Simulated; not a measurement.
# Cs2F2Zn2Sb5, PBE: a self-consistent calculation at fixed positions

Program: an electronic-structure code (development build), plane waves with its own PAW datasets. The cell is a crystal's, with a point defect. It was generated, and needn't be a real material.

## Input

Lengths are in Å, energies in eV and positions fractional. Keys for the starting density, mixing and convergence are left out.

```yaml
crystal:
  lattice:
    - [4.156531, 0.077979, -0.042795]
    - [1.929721, -7.922941, -0.028585]
    - [0.113273, -0.009987, -10.893017]
  atoms:
    - { symbol: Cs, position: [0.752366, 0.505751, 0.76155] }
    - { symbol: Cs, position: [0.275674, 0.481889, 0.252313] }
    - { symbol: F, position: [0.013736, 0.00311, 0.002002] }
    - { symbol: F, position: [0.005229, 0.004414, 0.503167] }
    - { symbol: Zn, position: [0.472034, 0.085106, 0.757125] }
    - { symbol: Zn, position: [0.547684, 0.91443, 0.249846] }
    - { symbol: Sb, position: [0.356073, 0.249575, 0.940337] }
    - { symbol: Sb, position: [0.609222, 0.757163, 0.059632] }
    - { symbol: Sb, position: [0.350628, 0.258468, 0.555782] }
    - { symbol: Sb, position: [0.061821, 0.884735, 0.754642] }
    - { symbol: Sb, position: [0.946308, 0.121794, 0.252994] }
kpoints:
  mp_grid: { grid: [5, 3, 2], shift: [0.0, 0.5, 0.5] }
magnetization:
  spin_polarized: false
scf:
  occupations: { method: fermi_dirac }
  lower_state_search: "off"
hamiltonian:
  pseudopotentials: { kind: paw }
  xc: pbe
basis:
  ecutwfc: 420
```

## Result

- Free energy: -52013.7431 eV per cell, -4728.5221 eV per atom (its zero depends on the PAW datasets)
- Energy extrapolated to zero smearing: -52013.5805 eV per cell
- Valence electrons: 131
- k-points at the start of the run: 15
- Spin: not polarised

Electrons near each atom are the smooth valence density's integral over a sphere (radii in Å: Cs 1.40, F 0.96, Zn 1.40, Sb 1.40). The spheres may overlap, only waves up to 11 Å⁻¹ are summed, and the values aren't ionic charges.

| Atom | Electrons |
|---|---|
| Cs 1 | 6.71 |
| Cs 2 | 6.70 |
| F 3 | 6.57 |
| F 4 | 6.55 |
| Zn 5 | 11.56 |
| Zn 6 | 11.29 |
| Sb 7 | 12.98 |
| Sb 8 | 12.96 |
| Sb 9 | 12.90 |
| Sb 10 | 12.95 |
| Sb 11 | 12.95 |

Long-wave Fourier components of the smooth valence density, as its integral over the cell times exp(-iG·r), in electrons:

| h k l | d, Å | Re | Im |
|---|---|---|---|
| 0 0 1 | 10.891 | 14.3 | 4.94 |
| 0 1 0 | 7.958 | 38.3 | -15.0 |
| 0 1 1 | 6.433 | 7.70 | 12.5 |
| 0 1 -1 | 6.418 | -5.22 | 12.6 |
| 0 0 2 | 5.446 | -17.3 | -5.29 |
| 0 1 2 | 4.499 | -2.45 | -7.95 |
| 0 1 -2 | 4.489 | -19.6 | -8.59 |
| 1 0 0 | 4.056 | -8.37 | -10.5 |
| 1 1 0 | 3.983 | -10.2 | 4.72 |
| 0 2 0 | 3.979 | 0.11 | 2.25 |
| 1 0 1 | 3.826 | 3.26 | 5.07 |
| 1 0 -1 | 3.777 | -19.6 | 7.55 |
| 1 1 1 | 3.765 | -19.0 | -10.8 |
| 0 2 1 | 3.740 | -11.9 | -2.71 |

This state isn't known to be the ground state.
